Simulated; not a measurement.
# NiYbSi2, a composed functional: a self-consistent calculation at fixed positions

Program: an electronic-structure code (development build), plane waves with its own PAW datasets. The cell is a crystal's, with a point defect. It was generated, and needn't be a real material.

## Input

Lengths are in Å, energies in eV and positions fractional. Keys for the starting density, mixing and convergence are left out.

```yaml
crystal:
  lattice:
    - [-0.005438, 3.970348, 0.003024]
    - [3.973168, -0.005438, -0.002142]
    - [1.986457, 1.978798, -4.797892]
  atoms:
    - { symbol: Ni, position: [0.303825, 0.746524, 0.511004] }
    - { symbol: Yb, position: [0.0563, 0.032629, 0.933887] }
    - { symbol: Si, position: [0.404165, 0.41565, 0.201146] }
    - { symbol: Si, position: [0.645249, 0.636968, 0.752617] }
kpoints:
  mp_grid: { grid: [5, 5, 4], shift: [0.5, 0.5, 0.5] }
magnetization:
  spin_polarized: false
scf:
  occupations: { method: fermi_dirac }
  lower_state_search: "off"
hamiltonian:
  pseudopotentials: { kind: paw }
  xc: { exchange: b88, correlation: pbe }
basis:
  ecutwfc: 420
```

## Result

- Free energy: -20955.1007 eV per cell, -5238.7752 eV per atom (its zero depends on the PAW datasets)
- Energy extrapolated to zero smearing: -20955.0209 eV per cell
- Valence electrons: 50
- k-points at the start of the run: 50
- Spin: not polarised

Electrons near each atom are the smooth valence density's integral over a sphere (radii in Å: Ni 1.38, Yb 1.40, Si 1.40). The spheres may overlap, only waves up to 11 Å⁻¹ are summed, and the values aren't ionic charges.

| Atom | Electrons |
|---|---|
| Ni 1 | 17.81 |
| Yb 2 | 22.07 |
| Si 3 | 3.44 |
| Si 4 | 3.72 |

Long-wave Fourier components of the smooth valence density, as the integral over the cell of the density times exp(-iG·r), in electrons:

| h k l | d, Å | Re | Im |
|---|---|---|---|
| 0 0 1 | 4.798 | 3.30 | 9.41 |
| 0 1 1 | 3.672 | 14.5 | -10.9 |
| 1 0 0 | 3.671 | 9.67 | -19.9 |
| 0 1 0 | 3.670 | 14.9 | 11.6 |
| 1 0 1 | 3.667 | 21.3 | 14.7 |
| 1 -1 0 | 2.812 | 4.95 | 2.36 |
| 1 1 1 | 2.805 | 5.04 | 2.42 |
| 0 1 2 | 2.493 | 13.7 | 20.6 |
| 1 0 -1 | 2.493 | 14.1 | 1.56 |
| 0 1 -1 | 2.490 | 13.4 | -20.7 |
| 1 0 2 | 2.489 | 7.55 | -4.06 |
| 1 -1 -1 | 2.428 | 23.7 | -11.1 |
| 1 -1 1 | 2.424 | 24.9 | -1.24 |
| 1 1 0 | 2.422 | 23.6 | -11.3 |

This state isn't known to be the ground state. Spin polarisation was switched off, and a magnetic state may lie much lower.
